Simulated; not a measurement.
# Cl4Be2Pr2Co2SiC, PBE: a self-consistent calculation at fixed positions

Program: an electronic-structure code (development build), plane waves with its own PAW datasets. The cell is a stack of two films. It was generated, and needn't be a real material.

## Input

Lengths are in Å, energies in eV and positions fractional. Keys for the starting density, mixing and convergence are left out.

```yaml
crystal:
  lattice:
    - [5.501722, 0.002309, 0.001401]
    - [-2.586502, 5.370927, -0.000808]
    - [0.002314, -0.000252, 9.07743]
  atoms:
    - { symbol: Cl, position: [0.093834, 0.138366, 0.296326] }
    - { symbol: Cl, position: [0.356494, 0.617175, 0.201929] }
    - { symbol: Cl, position: [0.742696, 0.474658, 0.4287] }
    - { symbol: Cl, position: [0.683655, 0.302885, 0.087796] }
    - { symbol: Be, position: [0.493413, 0.383151, 0.263922] }
    - { symbol: Be, position: [0.006662, 0.415686, 0.237093] }
    - { symbol: Pr, position: [0.235179, 0.788673, 0.743148] }
    - { symbol: Pr, position: [0.943159, 0.092715, 0.911367] }
    - { symbol: Co, position: [0.288344, 0.344348, 0.629245] }
    - { symbol: Co, position: [0.746501, 0.784299, 0.615244] }
    - { symbol: Si, position: [0.619878, 0.454625, 0.817769] }
    - { symbol: C, position: [0.042823, 0.050704, 0.608588] }
kpoints:
  mp_grid: { grid: [4, 4, 2], shift: [0.0, 0.0, 0.5] }
magnetization:
  spin_polarized: false
scf:
  occupations: { method: fermi_dirac }
  lower_state_search: "off"
hamiltonian:
  pseudopotentials: { kind: paw }
  xc: pbe
basis:
  ecutwfc: 420
```

## Result

- Free energy: -29512.4470 eV per cell, -2459.3706 eV per atom (its zero depends on the PAW datasets)
- Energy extrapolated to zero smearing: -29511.9031 eV per cell
- Valence electrons: 100
- k-points at the start of the run: 16
- Spin: not polarised

Electrons near each atom are the smooth valence density's integral over a sphere (radii in Å: Cl 1.28, Be 1.31, Pr 1.40, Co 1.39, Si 1.40, C 1.06). The spheres may overlap, only waves up to 11 Å⁻¹ are summed, and the values aren't ionic charges.

| Atom | Electrons |
|---|---|
| Cl 1 | 6.33 |
| Cl 2 | 6.45 |
| Cl 3 | 6.29 |
| Cl 4 | 6.36 |
| Be 5 | 2.77 |
| Be 6 | 2.74 |
| Pr 7 | 10.44 |
| Pr 8 | 10.43 |
| Co 9 | 17.06 |
| Co 10 | 17.04 |
| Si 11 | 3.14 |
| C 12 | 4.05 |

Long-wave Fourier components of the smooth valence density, as its integral over the cell times exp(-iG·r), in electrons:

| h k l | d, Å | Re | Im |
|---|---|---|---|
| 0 0 1 | 9.077 | -16.1 | 24.4 |
| 0 1 0 | 5.372 | -4.28 | -3.81 |
| 1 0 0 | 4.958 | 5.58 | -1.61 |
| 1 -1 0 | 4.835 | 30.3 | 8.83 |
| 0 1 -1 | 4.623 | 17.1 | -14.7 |
| 0 1 1 | 4.623 | -3.01 | -0.27 |
| 0 0 2 | 4.539 | -10.1 | -24.3 |
| 1 0 1 | 4.352 | 7.18 | 4.74 |
| 1 0 -1 | 4.350 | -1.84 | -0.87 |
| 1 -1 1 | 4.268 | -24.5 | 16.5 |
| 1 -1 -1 | 4.266 | -18.5 | -13.6 |
| 0 1 -2 | 3.467 | -4.15 | -13.9 |
| 0 1 2 | 3.467 | 6.97 | 0.34 |
| 1 0 2 | 3.349 | -2.41 | 27.4 |

This state isn't known to be the ground state.
